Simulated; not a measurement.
# Se8Re4, PBE: a self-consistent calculation at fixed positions

Program: an electronic-structure code (development build), plane waves with its own PAW datasets. The cell matches entry 1539953 of the Crystallography Open Database, at 1.022 times its volume per atom.

## Input

Lengths are in Å, energies in eV and positions fractional. Keys for the starting density, mixing and convergence are left out.

```yaml
crystal:
  lattice:
    - [6.76395535, 0.0, 0.0]
    - [-3.21747135, 5.81884466, 0.0]
    - [-0.21520577, -2.10995927, 6.43556713]
  atoms:
    - { symbol: Se, position: [0.36, 0.4875, 0.2228] }
    - { symbol: Se, position: [0.64, 0.5125, 0.7772] }
    - { symbol: Re, position: [0.302, 0.3038, 0.4937] }
    - { symbol: Re, position: [0.698, 0.6962, 0.5063] }
    - { symbol: Se, position: [0.362, 0.983, 0.222] }
    - { symbol: Se, position: [0.638, 0.017, 0.778] }
    - { symbol: Se, position: [0.1221, 0.9893, 0.7089] }
    - { symbol: Se, position: [0.8779, 0.0107, 0.2911] }
    - { symbol: Se, position: [0.1221, 0.4893, 0.7089] }
    - { symbol: Se, position: [0.8779, 0.5107, 0.2911] }
    - { symbol: Re, position: [0.3027, 0.7474, 0.4943] }
    - { symbol: Re, position: [0.6973, 0.2526, 0.5057] }
kpoints:
  mp_grid: { grid: [3, 3, 3], shift: [0.5, 0.0, 0.5] }
magnetization:
  spin_polarized: true
scf:
  occupations: { method: cold, width: 0.0154 }
hamiltonian:
  pseudopotentials: { kind: paw }
  xc: pbe
basis:
  ecutwfc: 420
```

## Result

- Free energy: -87228.4868 eV per cell, -7269.0406 eV per atom (its zero depends on the PAW datasets)
- Energy extrapolated to zero smearing: -87228.4868 eV per cell
- Valence electrons: 188
- k-points at the start of the run: 14
- Spin: collinear, with every site's spin moment under 0.01 μB

Electrons near each atom are the smooth valence density's integral over a sphere (radii in Å: Se 1.40, Re 1.40). The spheres may overlap, only waves up to 11 Å⁻¹ are summed, and the values aren't ionic charges.

| Atom | Electrons |
|---|---|
| Se 1 | 15.38 |
| Se 2 | 15.38 |
| Re 3 | 13.91 |
| Re 4 | 13.91 |
| Se 5 | 15.08 |
| Se 6 | 15.08 |
| Se 7 | 15.05 |
| Se 8 | 15.05 |
| Se 9 | 15.29 |
| Se 10 | 15.29 |
| Re 11 | 13.85 |
| Re 12 | 13.85 |

Long-wave Fourier components of the smooth valence density, as its integral over the cell times exp(-iG·r), in electrons:

| h k l | d, Å | Re | Im |
|---|---|---|---|
| 0 0 1 | 6.436 | -56.6 | 0.00 |
| 1 0 0 | 5.817 | -11.8 | 0.00 |
| 1 -1 0 | 5.718 | 0.74 | 0.00 |
| 0 1 0 | 5.529 | -8.60 | 0.00 |
| 0 1 -1 | 5.042 | 7.73 | 0.00 |
| 1 0 -1 | 4.777 | 5.16 | 0.00 |
| 1 -1 1 | 4.609 | -0.52 | 0.00 |
| 1 -1 -1 | 4.004 | -2.50 | 0.00 |
| 1 0 1 | 3.966 | -6.85 | 0.00 |
| 0 1 1 | 3.667 | 7.66 | 0.00 |
| 2 -1 0 | 3.380 | 7.07 | 0.00 |
| 1 1 -1 | 3.320 | -3.13 | 0.00 |
| 1 1 0 | 3.263 | 3.36 | 0.00 |
| 0 1 -2 | 3.257 | -6.41 | 0.00 |

This state isn't known to be the ground state.
